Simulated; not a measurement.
# Y2Os4Si4, a composed functional: a self-consistent calculation at fixed positions

Program: an electronic-structure code (development build), plane waves with its own PAW datasets. The cell is strained, with displaced atoms. It was generated, and needn't be a real material.

## Input

Lengths are in Å, energies in eV and positions fractional. Keys for the starting density, mixing and convergence are left out.

```yaml
crystal:
  lattice:
    - [-2.292764, 6.350237, 4.857373]
    - [4.067944, -0.140118, -0.041491]
    - [2.012528, 1.827757, -4.606995]
  atoms:
    - { symbol: "Y", position: [0.00231, 0.96597, 0.016801] }
    - { symbol: "Y", position: [0.495204, 0.977569, 0.49057] }
    - { symbol: Os, position: [0.390045, 0.259341, 0.872073] }
    - { symbol: Os, position: [0.860987, 0.223327, 0.358794] }
    - { symbol: Os, position: [0.123699, 0.786301, 0.603791] }
    - { symbol: Os, position: [0.602979, 0.734996, 0.106804] }
    - { symbol: Si, position: [0.189142, 0.404446, 0.44266] }
    - { symbol: Si, position: [0.684266, 0.390756, 0.929539] }
    - { symbol: Si, position: [0.322473, 0.606438, 0.067836] }
    - { symbol: Si, position: [0.813314, 0.623285, 0.559147] }
kpoints:
  mp_grid: { grid: [3, 5, 4], shift: [0.0, 0.0, 0.5] }
magnetization:
  spin_polarized: false
scf:
  occupations: { method: gaussian, width: 0.0876 }
  lower_state_search: "off"
hamiltonian:
  pseudopotentials: { kind: paw }
  xc: { exchange: r2scan, correlation: pbe }
basis:
  ecutwfc: 500
```

## Result

- Free energy: -55862.2741 eV per cell, -5586.2274 eV per atom (its zero depends on the PAW datasets)
- Energy extrapolated to zero smearing: -55862.2633 eV per cell
- Valence electrons: 102
- k-points at the start of the run: 30
- Spin: not polarised

Electrons near each atom are the smooth valence density's integral over a sphere (radii in Å: Y 1.40, Os 1.40, Si 1.40). The spheres may overlap, only waves up to 11 Å⁻¹ are summed, and the values aren't ionic charges.

| Atom | Electrons |
|---|---|
| Y 1 | 8.95 |
| Y 2 | 9.02 |
| Os 3 | 15.50 |
| Os 4 | 15.37 |
| Os 5 | 15.34 |
| Os 6 | 15.53 |
| Si 7 | 4.47 |
| Si 8 | 4.65 |
| Si 9 | 4.53 |
| Si 10 | 4.36 |

Long-wave Fourier components of the smooth valence density, as its integral over the cell times exp(-iG·r), in electrons:

| h k l | d, Å | Re | Im |
|---|---|---|---|
| 1 0 0 | 7.638 | -3.39 | 0.07 |
| 0 0 1 | 4.790 | 0.45 | -2.16 |
| 1 0 -1 | 4.642 | -34.8 | 3.37 |
| 2 0 0 | 3.819 | 11.7 | 0.41 |
| 1 -1 -1 | 3.744 | 5.54 | -1.94 |
| 0 1 0 | 3.696 | 9.94 | 2.38 |
| 1 0 1 | 3.651 | 4.70 | -0.36 |
| 1 -1 0 | 3.632 | 2.07 | -1.58 |
| 0 1 1 | 3.470 | -4.18 | -1.19 |
| 2 0 -1 | 3.460 | 3.98 | 0.50 |
| 2 -1 -1 | 3.263 | 0.14 | 0.24 |
| 1 1 0 | 3.088 | 5.67 | 0.17 |
| 2 -1 0 | 2.979 | -21.4 | -4.45 |
| 1 1 1 | 2.784 | -19.7 | -2.71 |

This state isn't known to be the ground state.
